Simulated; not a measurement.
# I2Cd4As6, a composed functional: a self-consistent calculation at fixed positions

Program: an electronic-structure code (development build), plane waves with its own PAW datasets. The cell is strained, with displaced atoms. It was generated, and needn't be a real material.

## Input

Lengths are in Å, energies in eV and positions fractional. Keys for the starting density, mixing and convergence are left out.

```yaml
crystal:
  lattice:
    - [4.050168, 4.69362, -0.071784]
    - [4.205295, -4.830023, -0.010414]
    - [1.514298, 0.026228, -8.070252]
  atoms:
    - { symbol: I, position: [0.61854, 0.870406, 0.966027] }
    - { symbol: I, position: [0.870442, 0.614906, 0.468486] }
    - { symbol: Cd, position: [0.152658, 0.855249, 0.998394] }
    - { symbol: Cd, position: [0.855157, 0.14218, 0.499468] }
    - { symbol: Cd, position: [0.633634, 0.353604, 0.918819] }
    - { symbol: Cd, position: [0.347778, 0.632141, 0.418677] }
    - { symbol: As, position: [0.164949, 0.07506, 0.688215] }
    - { symbol: As, position: [0.069085, 0.166791, 0.186171] }
    - { symbol: As, position: [0.038995, 0.453528, 0.958859] }
    - { symbol: As, position: [0.453182, 0.036363, 0.457058] }
    - { symbol: As, position: [0.423045, 0.318792, 0.23959] }
    - { symbol: As, position: [0.318706, 0.415253, 0.746755] }
kpoints:
  mp_grid: { grid: [3, 3, 3], shift: [0.5, 0.5, 0.5] }
magnetization:
  spin_polarized: false
scf:
  occupations: { method: fermi_dirac }
  lower_state_search: "off"
hamiltonian:
  pseudopotentials: { kind: paw }
  xc:
    exchange: { pbe: { weight: 1.0, kappa: 1.192, mu: 0.138 } }
    correlation: lda
basis:
  ecutwfc: 420
```

## Result

- Free energy: -77096.4501 eV per cell, -6424.7042 eV per atom (its zero depends on the PAW datasets)
- Energy extrapolated to zero smearing: -77096.4494 eV per cell
- Valence electrons: 204
- k-points at the start of the run: 14
- Spin: not polarised

Electrons near each atom are the smooth valence density's integral over a sphere (radii in Å: I 1.40, Cd 1.40, As 1.40). The spheres may overlap, only waves up to 11 Å⁻¹ are summed, and the values aren't ionic charges.

| Atom | Electrons |
|---|---|
| I 1 | 15.15 |
| I 2 | 15.15 |
| Cd 3 | 18.75 |
| Cd 4 | 18.78 |
| Cd 5 | 18.78 |
| Cd 6 | 18.72 |
| As 7 | 14.14 |
| As 8 | 14.13 |
| As 9 | 14.20 |
| As 10 | 14.16 |
| As 11 | 14.17 |
| As 12 | 14.23 |

Long-wave Fourier components of the smooth valence density, as its integral over the cell times exp(-iG·r), in electrons:

| h k l | d, Å | Re | Im |
|---|---|---|---|
| 0 0 1 | 8.054 | 0.79 | 0.29 |
| 0 1 0 | 6.275 | 0.04 | -24.0 |
| 1 0 0 | 6.064 | -0.03 | -23.7 |
| 0 1 1 | 5.331 | -2.87 | -1.44 |
| 1 0 1 | 5.248 | 1.66 | 0.57 |
| 1 -1 0 | 4.760 | 3.33 | 0.38 |
| 0 1 -1 | 4.641 | -7.83 | 3.92 |
| 1 0 -1 | 4.521 | 5.90 | -5.23 |
| 1 -1 1 | 4.121 | 5.44 | -16.0 |
| 1 -1 -1 | 4.074 | -5.20 | -18.1 |
| 1 1 0 | 4.048 | 14.4 | -0.62 |
| 0 0 2 | 4.027 | 51.1 | 30.4 |
| 1 1 1 | 3.937 | 0.48 | -1.58 |
| 0 1 2 | 3.632 | -4.03 | 9.81 |

This state isn't known to be the ground state.
